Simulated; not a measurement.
# NaCa15O16, r2SCAN +U: a self-consistent calculation at fixed positions

Program: an electronic-structure code (development build), plane waves with its own PAW datasets. The cell is a crystal's, with a point defect. It was generated, and needn't be a real material.

## Input

Lengths are in Å, energies in eV and positions fractional. Keys for the starting density, mixing and convergence are left out.

```yaml
crystal:
  lattice:
    - [-4.79872568, 4.79872568, 4.79872568]
    - [4.79872568, -4.79872568, 4.79872568]
    - [4.79872568, 4.79872568, -4.79872568]
  atoms:
    - { symbol: Na, position: [0.0, 0.0, 0.0] }
    - { symbol: Ca, position: [0.0, 0.25, 0.75] }
    - { symbol: Ca, position: [0.0, 0.5, 0.5] }
    - { symbol: Ca, position: [0.0, 0.75, 0.25] }
    - { symbol: Ca, position: [0.25, 0.0, 0.75] }
    - { symbol: Ca, position: [0.25, 0.25, 0.5] }
    - { symbol: Ca, position: [0.25, 0.5, 0.25] }
    - { symbol: Ca, position: [0.25, 0.75, 0.0] }
    - { symbol: Ca, position: [0.5, 0.0, 0.5] }
    - { symbol: Ca, position: [0.5, 0.25, 0.25] }
    - { symbol: Ca, position: [0.5, 0.5, 0.0] }
    - { symbol: Ca, position: [0.5, 0.75, 0.75] }
    - { symbol: Ca, position: [0.75, 0.0, 0.25] }
    - { symbol: Ca, position: [0.75, 0.25, 0.0] }
    - { symbol: Ca, position: [0.75, 0.5, 0.75] }
    - { symbol: Ca, position: [0.75, 0.75, 0.5] }
    - { symbol: O, position: [0.5, 0.5, 0.5] }
    - { symbol: O, position: [0.5, 0.75, 0.25] }
    - { symbol: O, position: [0.5, 0.0, 0.0] }
    - { symbol: O, position: [0.5, 0.25, 0.75] }
    - { symbol: O, position: [0.75, 0.5, 0.25] }
    - { symbol: O, position: [0.75, 0.75, 0.0] }
    - { symbol: O, position: [0.75, 0.0, 0.75] }
    - { symbol: O, position: [0.75, 0.25, 0.5] }
    - { symbol: O, position: [0.0, 0.5, 0.0] }
    - { symbol: O, position: [0.0, 0.75, 0.75] }
    - { symbol: O, position: [0.0, 0.0, 0.5] }
    - { symbol: O, position: [0.0, 0.25, 0.25], spin: 1.0 }
    - { symbol: O, position: [0.25, 0.5, 0.75] }
    - { symbol: O, position: [0.25, 0.75, 0.5] }
    - { symbol: O, position: [0.25, 0.0, 0.25] }
    - { symbol: O, position: [0.25, 0.25, 0.0] }
kpoints:
  mp_grid: { grid: [3, 3, 3], shift: [0.0, 0.0, 0.0] }
magnetization:
  spin_polarized: true
scf:
  occupations: { method: fermi_dirac }
hamiltonian:
  pseudopotentials: { kind: paw }
  xc: r2scan
  hubbard:
    projectors: all-electron-ortho-atomic
    sites: [{ species: O, l: p, u_eff: 5.35 }]
basis:
  ecutwfc: 500
```

## Result

- Free energy: -37948.4109 eV per cell, -1185.8878 eV per atom (its zero depends on the PAW datasets)
- Energy extrapolated to zero smearing: -37948.4108 eV per cell
- Valence electrons: 255
- k-points at the start of the run: 6
- Spin: collinear

Electrons near each atom are the smooth valence density's integral over a sphere (radii in Å: Na 1.40, Ca 1.40, O 0.95). The spheres may overlap, only waves up to 11 Å⁻¹ are summed, and the values aren't ionic charges. The spin moments are the program's own, from other spheres that don't overlap.

| Atom | Electrons | Spin moment, μB |
|---|---|---|
| Na 1 | 8.47 | 0.00 |
| Ca 2 | 8.59 | 0.00 |
| Ca 3 | 8.59 | 0.01 |
| Ca 4 | 8.59 | 0.00 |
| Ca 5 | 8.59 | 0.00 |
| Ca 6 | 8.59 | 0.00 |
| Ca 7 | 8.59 | 0.00 |
| Ca 8 | 8.59 | 0.00 |
| Ca 9 | 8.60 | 0.00 |
| Ca 10 | 8.59 | 0.00 |
| Ca 11 | 8.60 | 0.00 |
| Ca 12 | 8.59 | 0.00 |
| Ca 13 | 8.59 | 0.00 |
| Ca 14 | 8.59 | 0.00 |
| Ca 15 | 8.59 | 0.00 |
| Ca 16 | 8.59 | 0.00 |
| O 17 | 5.78 | 0.00 |
| O 18 | 5.77 | 0.00 |
| O 19 | 5.78 | 0.00 |
| O 20 | 5.77 | 0.00 |
| O 21 | 5.77 | 0.00 |
| O 22 | 5.75 | 0.01 |
| O 23 | 5.75 | 0.01 |
| O 24 | 5.77 | 0.00 |
| O 25 | 5.78 | 0.00 |
| O 26 | 5.75 | 0.02 |
| O 27 | 5.78 | 0.00 |
| O 28 | 5.52 | 0.86 |
| O 29 | 5.77 | 0.00 |
| O 30 | 5.77 | 0.00 |
| O 31 | 5.75 | 0.01 |
| O 32 | 5.75 | 0.01 |

Long-wave Fourier components of the smooth valence density, as its integral over the cell times exp(-iG·r), in electrons:

| h k l | d, Å | Re | Im |
|---|---|---|---|
| 0 0 1 | 6.786 | -0.17 | 0.36 |
| 0 1 0 | 6.786 | -0.17 | 0.36 |
| 0 1 -1 | 6.786 | -0.56 | 0.00 |
| 1 0 0 | 6.786 | -0.56 | 0.00 |
| 1 0 -1 | 6.786 | -0.17 | -0.36 |
| 1 -1 0 | 6.786 | -0.17 | -0.36 |
| 1 1 -1 | 4.799 | -0.19 | 0.00 |
| 1 -1 1 | 4.799 | -0.19 | 0.00 |
| 1 -1 -1 | 4.799 | 0.65 | 0.00 |
| 0 1 1 | 3.918 | 0.82 | 0.01 |
| 0 1 -2 | 3.918 | 0.51 | -0.40 |
| 0 2 -1 | 3.918 | 0.51 | 0.40 |
| 1 0 1 | 3.918 | 0.51 | 0.40 |
| 1 0 -2 | 3.918 | 0.82 | -0.01 |

This state isn't known to be the ground state.
